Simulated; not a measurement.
# Tm2Sb2, PBE +U: a self-consistent calculation at fixed positions

Program: an electronic-structure code (development build), plane waves with its own PAW datasets. The cell is a known structure type with other elements put in, at an estimated volume. It was generated, and needn't be a real material.

## Input

Lengths are in Å, energies in eV and positions fractional. Keys for the starting density, mixing and convergence are left out.

```yaml
crystal:
  lattice:
    - [6.09548378, 3.04774189, 3.04774189]
    - [3.04774189, 6.09548378, 3.04774189]
    - [3.04774189, 3.04774189, 6.09548378]
  atoms:
    - { symbol: Tm, position: [0.0, 0.0, 0.0], spin: 2.0 }
    - { symbol: Tm, position: [0.5, 0.5, 0.5], spin: -2.0 }
    - { symbol: Sb, position: [0.25, 0.25, 0.25] }
    - { symbol: Sb, position: [0.75, 0.75, 0.75] }
kpoints:
  mp_grid: { grid: [5, 5, 5], shift: [0.5, 0.5, 0.5] }
magnetization:
  spin_polarized: true
scf:
  occupations: { method: gaussian, width: 0.0793 }
hamiltonian:
  pseudopotentials: { kind: paw }
  xc: pbe
  hubbard:
    projectors: all-electron-ortho-atomic
    sites: [{ species: Tm, l: f, u_eff: 6.83 }]
basis:
  ecutwfc: 420
```

## Result

- Free energy: -38793.6328 eV per cell, -9698.4082 eV per atom (its zero depends on the PAW datasets)
- Energy extrapolated to zero smearing: -38793.6264 eV per cell
- Valence electrons: 76
- k-points at the start of the run: 63 (the crystal's symmetry wasn't imposed)
- Spin: collinear
- Total spin moment of the cell: about 0.0 μB

Electrons near each atom are the smooth valence density's integral over a sphere (radii in Å: Tm 1.40, Sb 1.40). The spheres may overlap, only waves up to 11 Å⁻¹ are summed, and the values aren't ionic charges. The spin moments are the program's own, from other spheres that don't overlap.

| Atom | Electrons | Spin moment, μB |
|---|---|---|
| Tm 1 | 20.95 | 1.07 |
| Tm 2 | 20.95 | -1.07 |
| Sb 3 | 13.25 | 0.00 |
| Sb 4 | 13.25 | 0.00 |

Long-wave Fourier components of the smooth valence density, as its integral over the cell times exp(-iG·r), in electrons:

| h k l | d, Å | Re | Im |
|---|---|---|---|
| 0 1 1 | 3.519 | 14.3 | 0.00 |
| 1 0 1 | 3.519 | 14.3 | 0.00 |
| 1 1 0 | 3.519 | 14.3 | 0.00 |
| 2 2 2 | 3.519 | 14.3 | 0.00 |
| 2 1 1 | 3.048 | 50.0 | 0.00 |
| 1 1 2 | 3.048 | 50.0 | 0.00 |
| 1 2 1 | 3.048 | 50.0 | 0.00 |
| 2 3 3 | 2.155 | 37.8 | 0.00 |
| 1 0 -1 | 2.155 | 37.9 | 0.00 |
| 1 -1 0 | 2.155 | 37.9 | 0.00 |
| 3 2 3 | 2.155 | 37.8 | 0.00 |
| 0 1 -1 | 2.155 | 37.9 | 0.00 |
| 3 3 2 | 2.155 | 37.8 | 0.00 |
| 2 0 0 | 1.838 | 11.1 | 0.00 |

A later search on this cell and these settings reached a lower state, so the state above isn't the ground state. An open f shell has many self-consistent states, and a run often ends in a higher one.
